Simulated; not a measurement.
# Ga2Zn2S8Li4, LDA: a self-consistent calculation at fixed positions

Program: an electronic-structure code (development build), plane waves with its own PAW datasets. The cell is a known structure type with other elements put in, then strained and with its atoms displaced. It was generated, and needn't be a real material.

## Input

Lengths are in Å, energies in eV and positions fractional. Keys for the starting density, mixing and convergence are left out.

```yaml
crystal:
  lattice:
    - [7.755643, -0.043456, 0.006621]
    - [-0.038064, 6.786967, 0.015514]
    - [0.0054, 0.014446, 6.342046]
  atoms:
    - { symbol: Ga, position: [0.500472, 0.180631, 0.793517] }
    - { symbol: Ga, position: [0.991865, 0.826681, 0.311888] }
    - { symbol: Zn, position: [0.501975, 0.842984, 0.315245] }
    - { symbol: Zn, position: [0.99534, 0.157159, 0.794933] }
    - { symbol: S, position: [0.507125, 0.180303, 0.182923] }
    - { symbol: S, position: [0.993802, 0.800494, 0.67885] }
    - { symbol: S, position: [0.507559, 0.831988, 0.693529] }
    - { symbol: S, position: [0.002641, 0.15418, 0.202054] }
    - { symbol: S, position: [0.25277, 0.3298, 0.679432] }
    - { symbol: S, position: [0.254276, 0.67247, 0.183833] }
    - { symbol: S, position: [0.745324, 0.346074, 0.670109] }
    - { symbol: S, position: [0.761303, 0.660846, 0.181452] }
    - { symbol: Li, position: [0.239388, 0.320541, 0.306362] }
    - { symbol: Li, position: [0.257348, 0.662402, 0.810925] }
    - { symbol: Li, position: [0.759393, 0.323482, 0.304385] }
    - { symbol: Li, position: [0.7572, 0.669671, 0.802323] }
kpoints:
  mp_grid: { grid: [3, 3, 3], shift: [0.5, 0.0, 0.0] }
magnetization:
  spin_polarized: false
scf:
  occupations: { method: gaussian, width: 0.0654 }
  lower_state_search: "off"
hamiltonian:
  pseudopotentials: { kind: paw }
  xc: lda
basis:
  ecutwfc: 420
```

## Result

- Free energy: -21681.1076 eV per cell, -1355.0692 eV per atom (its zero depends on the PAW datasets)
- Energy extrapolated to zero smearing: -21681.0980 eV per cell
- Valence electrons: 110
- k-points at the start of the run: 14
- Spin: not polarised

Electrons near each atom are the smooth valence density's integral over a sphere (radii in Å: Ga 1.40, Zn 1.40, S 1.32, Li 1.40). The spheres may overlap, only waves up to 11 Å⁻¹ are summed, and the values aren't ionic charges.

| Atom | Electrons |
|---|---|
| Ga 1 | 12.05 |
| Ga 2 | 12.18 |
| Zn 3 | 11.21 |
| Zn 4 | 11.08 |
| S 5 | 5.21 |
| S 6 | 5.26 |
| S 7 | 5.23 |
| S 8 | 5.26 |
| S 9 | 5.28 |
| S 10 | 5.22 |
| S 11 | 5.26 |
| S 12 | 5.26 |
| Li 13 | 3.01 |
| Li 14 | 2.97 |
| Li 15 | 3.11 |
| Li 16 | 3.21 |

Long-wave Fourier components of the smooth valence density, as its integral over the cell times exp(-iG·r), in electrons:

| h k l | d, Å | Re | Im |
|---|---|---|---|
| 1 0 0 | 7.755 | 0.31 | 1.72 |
| 0 1 0 | 6.787 | 16.4 | 0.21 |
| 0 0 1 | 6.342 | -3.36 | 0.52 |
| 1 -1 0 | 5.136 | 0.86 | -3.40 |
| 1 1 0 | 5.079 | -0.56 | 3.55 |
| 1 0 1 | 4.914 | -0.88 | -3.05 |
| 1 0 -1 | 4.905 | -1.11 | 1.99 |
| 0 1 1 | 4.644 | 24.5 | -9.68 |
| 0 1 -1 | 4.623 | -26.4 | -7.32 |
| 1 -1 -1 | 3.996 | -0.29 | -0.47 |
| 1 -1 1 | 3.987 | 0.58 | 0.40 |
| 1 1 1 | 3.973 | 0.62 | 0.48 |
| 1 1 -1 | 3.956 | 1.61 | 0.05 |
| 2 0 0 | 3.878 | 30.3 | 1.79 |

This state isn't known to be the ground state.
